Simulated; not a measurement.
# Ge2, PBE: a self-consistent calculation at fixed positions

Program: an electronic-structure code (development build), plane waves with its own PAW datasets. The cell is a known structure type with other elements put in, then strained and with its atoms displaced. It was generated, and needn't be a real material.

## Input

Lengths are in Å, energies in eV and positions fractional. Keys for the starting density, mixing and convergence are left out.

```yaml
crystal:
  lattice:
    - [-0.023279, 3.572712, 0.026544]
    - [3.630211, -0.023279, -0.009811]
    - [1.811101, 1.754059, -2.691535]
  atoms:
    - { symbol: Ge, position: [0.011104, 0.01586, 0.990727] }
    - { symbol: Ge, position: [0.436355, 0.448774, 0.122402] }
kpoints:
  mp_grid: { grid: [6, 6, 7], shift: [0.0, 0.5, 0.0] }
magnetization:
  spin_polarized: false
scf:
  occupations: { method: fermi_dirac }
  lower_state_search: "off"
hamiltonian:
  pseudopotentials: { kind: paw }
  xc: pbe
basis:
  ecutwfc: 420
```

## Result

- Free energy: -8589.1400 eV per cell, -4294.5700 eV per atom (its zero depends on the PAW datasets)
- Energy extrapolated to zero smearing: -8589.1249 eV per cell
- Valence electrons: 28
- k-points at the start of the run: 126
- Spin: not polarised

Electrons near each atom are the smooth valence density's integral over a sphere (radii in Å: Ge 1.40). The spheres may overlap, only waves up to 11 Å⁻¹ are summed, and the values aren't ionic charges.

| Atom | Electrons |
|---|---|
| Ge 1 | 13.16 |
| Ge 2 | 13.16 |

Long-wave Fourier components of the smooth valence density, as its integral over the cell times exp(-iG·r), in electrons:

| h k l | d, Å | Re | Im |
|---|---|---|---|
| 0 1 1 | 3.020 | 0.95 | 3.80 |
| 0 1 0 | 3.005 | 0.45 | -4.03 |
| 1 0 0 | 3.000 | 0.74 | -4.46 |
| 1 0 1 | 2.959 | 0.65 | 3.36 |
| 0 0 1 | 2.700 | 15.5 | -5.77 |
| 1 -1 0 | 2.563 | 17.5 | 0.94 |
| 1 1 1 | 2.530 | 17.3 | -1.37 |
| 1 -1 -1 | 1.872 | 11.4 | 4.96 |
| 1 1 0 | 1.852 | 11.8 | 3.35 |
| 1 -1 1 | 1.845 | 12.0 | -3.73 |
| 1 1 2 | 1.840 | 11.4 | -5.29 |
| 0 2 1 | 1.815 | 13.3 | -1.78 |
| 2 0 1 | 1.786 | 13.2 | -0.33 |
| 1 0 -1 | 1.617 | 3.62 | -6.31 |

This state isn't known to be the ground state.
